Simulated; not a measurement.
# V2Cl2O2, a composed functional: a self-consistent calculation at fixed positions

Program: an electronic-structure code (development build), plane waves with its own PAW datasets. The cell is strained, with displaced atoms. It was generated, and needn't be a real material.

## Input

Lengths are in Å, energies in eV and positions fractional. Keys for the starting density, mixing and convergence are left out.

```yaml
crystal:
  lattice:
    - [3.675831, -0.022074, -0.041906]
    - [-0.019271, 3.19346, 0.028038]
    - [-0.087691, 0.067207, 7.856487]
  atoms:
    - { symbol: V, position: [0.033655, 0.503729, 0.121802], spin: 2.0 }
    - { symbol: V, position: [0.469859, 0.009171, 0.88835], spin: 2.0 }
    - { symbol: Cl, position: [0.965222, 0.01209, 0.325765] }
    - { symbol: Cl, position: [0.534236, 0.531435, 0.681641] }
    - { symbol: O, position: [0.023692, 0.986081, 0.956924] }
    - { symbol: O, position: [0.494462, 0.494559, 0.043722] }
kpoints:
  mp_grid: { grid: [5, 6, 3], shift: [0, 0, 0] }
magnetization:
  spin_polarized: true
scf:
  occupations: { method: fermi_dirac }
hamiltonian:
  pseudopotentials: { kind: paw }
  xc: { exchange: pbe, correlation: pbe, exx: { coeff: 0.133 } }
basis:
  ecutwfc: 420
```

## Result

- Free energy: -9124.4327 eV per cell, -1520.7388 eV per atom (its zero depends on the PAW datasets)
- Energy extrapolated to zero smearing: -9124.4323 eV per cell
- Valence electrons: 52
- k-points at the start of the run: 46
- Spin: collinear
- Total spin moment of the cell: about 4.0 μB

Electrons near each atom are the smooth valence density's integral over a sphere (radii in Å: V 1.40, Cl 1.28, O 0.95). The spheres may overlap, only waves up to 11 Å⁻¹ are summed, and the values aren't ionic charges. The spin moments are the program's own, from other spheres that don't overlap.

| Atom | Electrons | Spin moment, μB |
|---|---|---|
| V 1 | 12.99 | 1.41 |
| V 2 | 13.24 | 1.32 |
| Cl 3 | 6.36 | 0.01 |
| Cl 4 | 6.35 | 0.01 |
| O 5 | 5.89 | 0.01 |
| O 6 | 5.87 | 0.01 |

Long-wave Fourier components of the smooth valence density, as its integral over the cell times exp(-iG·r), in electrons:

| h k l | d, Å | Re | Im |
|---|---|---|---|
| 0 0 1 | 7.854 | 23.3 | -0.44 |
| 0 0 2 | 3.927 | 4.93 | 0.09 |
| 1 0 0 | 3.675 | -0.10 | -2.77 |
| 1 0 -1 | 3.358 | -0.55 | 12.0 |
| 1 0 1 | 3.300 | -0.67 | -20.2 |
| 0 1 0 | 3.193 | 0.04 | 0.42 |
| 0 1 1 | 2.976 | -0.40 | 6.94 |
| 0 1 -1 | 2.940 | 0.73 | -7.23 |
| 1 0 -2 | 2.714 | -0.81 | 4.36 |
| 1 0 2 | 2.654 | -0.76 | -7.93 |
| 0 0 3 | 2.618 | 2.27 | 0.43 |
| 0 1 2 | 2.498 | 1.95 | 22.1 |
| 0 1 -2 | 2.457 | 0.19 | -21.9 |
| 1 -1 0 | 2.424 | -1.40 | -0.64 |

This state isn't known to be the ground state.
